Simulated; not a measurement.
# Ti3Ag, r2SCANh: a self-consistent calculation at fixed positions

Program: an electronic-structure code (development build), plane waves with its own PAW datasets. The cell is strained, with displaced atoms. It was generated, and needn't be a real material.

## Input

Lengths are in Å, energies in eV and positions fractional. Keys for the starting density, mixing and convergence are left out.

```yaml
crystal:
  lattice:
    - [4.064316, 0.040824, -0.016846]
    - [0.040824, 4.095904, 0.018246]
    - [-0.015893, 0.017213, 4.057225]
  atoms:
    - { symbol: Ti, position: [0.010574, 0.461924, 0.48471] }
    - { symbol: Ti, position: [0.439706, 0.962945, 0.4729] }
    - { symbol: Ag, position: [0.020373, 0.985041, 0.027711] }
    - { symbol: Ti, position: [0.55749, 0.468291, 0.017489] }
kpoints:
  mp_grid: { grid: [3, 3, 3], shift: [0, 0, 0] }
magnetization:
  spin_polarized: false
scf:
  occupations: { method: fermi_dirac }
hamiltonian:
  pseudopotentials: { kind: paw }
  xc: r2scanh
basis:
  ecutwfc: 500
```

## Result

The hybrid ran on the mesh above. Its free energy and density were then corrected to a 5×5×5 mesh, by adding the change that an r2SCAN run showed between the two meshes.

- Free energy: -15113.7068 eV per cell, -3778.4267 eV per atom (its zero depends on the PAW datasets)
- Valence electrons: 55
- k-points at the start of the run: 14
- Spin: not polarised

Electrons near each atom are the smooth valence density's integral over a sphere (radii in Å: Ti 1.40, Ag 1.40). The spheres may overlap, only waves up to 11 Å⁻¹ are summed, and the values aren't ionic charges.

| Atom | Electrons |
|---|---|
| Ti 1 | 10.93 |
| Ti 2 | 10.95 |
| Ag 3 | 18.46 |
| Ti 4 | 10.88 |

Long-wave Fourier components of the smooth valence density, as its integral over the cell times exp(-iG·r), in electrons:

| h k l | d, Å | Re | Im |
|---|---|---|---|
| 0 1 0 | 4.095 | 6.24 | -0.41 |
| 1 0 0 | 4.064 | 7.16 | -2.67 |
| 0 0 1 | 4.057 | 5.98 | -6.01 |
| 1 1 0 | 2.914 | 6.62 | -6.77 |
| 0 1 1 | 2.895 | 5.47 | -2.02 |
| 1 0 -1 | 2.883 | 5.43 | 4.82 |
| 0 1 -1 | 2.869 | 5.14 | 1.64 |
| 1 0 1 | 2.859 | 4.47 | 2.94 |
| 1 -1 0 | 2.856 | 4.33 | -5.25 |
| 1 1 1 | 2.367 | 25.2 | 1.96 |
| 1 1 -1 | 2.366 | 26.9 | 4.05 |
| 1 -1 -1 | 2.349 | 26.3 | -5.37 |
| 1 -1 1 | 2.322 | 24.5 | -6.79 |
| 0 2 0 | 2.048 | 21.7 | 7.97 |

This state isn't known to be the ground state.
